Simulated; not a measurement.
# Co2Tm4, PBE: a self-consistent calculation at fixed positions

Program: an electronic-structure code (development build), plane waves with its own PAW datasets. The cell is disordered. It was generated, and needn't be a real material.

## Input

Lengths are in Å, energies in eV and positions fractional. Keys for the starting density, mixing and convergence are left out.

```yaml
crystal:
  lattice:
    - [3.785786, 0.81366, -4.4282]
    - [-0.234093, 5.035545, -0.68086]
    - [2.207198, -0.501408, 5.563254]
  atoms:
    - { symbol: Co, position: [0.432034, 0.864086, 0.711763] }
    - { symbol: Co, position: [0.221677, 0.980191, 0.994083] }
    - { symbol: Tm, position: [0.735119, 0.144691, 0.618468] }
    - { symbol: Tm, position: [0.417399, 0.478601, 0.157118] }
    - { symbol: Tm, position: [0.896371, 0.855656, 0.17387] }
    - { symbol: Tm, position: [0.164671, 0.403601, 0.546956] }
kpoints:
  mp_grid: { grid: [4, 4, 4], shift: [0.5, 0.5, 0.0] }
magnetization:
  spin_polarized: false
scf:
  occupations: { method: fermi_dirac }
  lower_state_search: "off"
hamiltonian:
  pseudopotentials: { kind: paw }
  xc: pbe
basis:
  ecutwfc: 420
```

## Result

- Free energy: -61896.0936 eV per cell, -10316.0156 eV per atom (its zero depends on the PAW datasets)
- Energy extrapolated to zero smearing: -61895.3178 eV per cell
- Valence electrons: 126
- k-points at the start of the run: 32
- Spin: not polarised

Electrons near each atom are the smooth valence density's integral over a sphere (radii in Å: Co 1.39, Tm 1.40). The spheres may overlap, only waves up to 11 Å⁻¹ are summed, and the values aren't ionic charges.

| Atom | Electrons |
|---|---|
| Co 1 | 16.39 |
| Co 2 | 16.42 |
| Tm 3 | 20.95 |
| Tm 4 | 20.93 |
| Tm 5 | 20.94 |
| Tm 6 | 20.95 |

Long-wave Fourier components of the smooth valence density, as its integral over the cell times exp(-iG·r), in electrons:

| h k l | d, Å | Re | Im |
|---|---|---|---|
| 0 0 1 | 5.238 | -1.81 | 0.53 |
| 1 0 0 | 5.148 | -4.42 | -16.6 |
| 1 0 -1 | 4.935 | -5.11 | -0.26 |
| 0 1 0 | 4.923 | 13.7 | -0.44 |
| 1 1 -1 | 4.028 | -9.14 | -0.41 |
| 0 1 -1 | 3.879 | 0.54 | 6.79 |
| 1 1 0 | 3.791 | 11.3 | 21.2 |
| 1 -1 0 | 3.363 | 7.37 | 20.0 |
| 0 1 1 | 3.352 | 24.0 | 39.5 |
| 1 -1 -1 | 3.116 | 41.6 | 12.1 |
| 1 0 1 | 3.053 | -2.70 | -19.1 |
| 1 0 -2 | 2.920 | 9.77 | -24.6 |
| 2 0 -1 | 2.873 | -10.3 | 37.7 |
| 1 1 -2 | 2.811 | -38.9 | 5.13 |

This state isn't known to be the ground state.
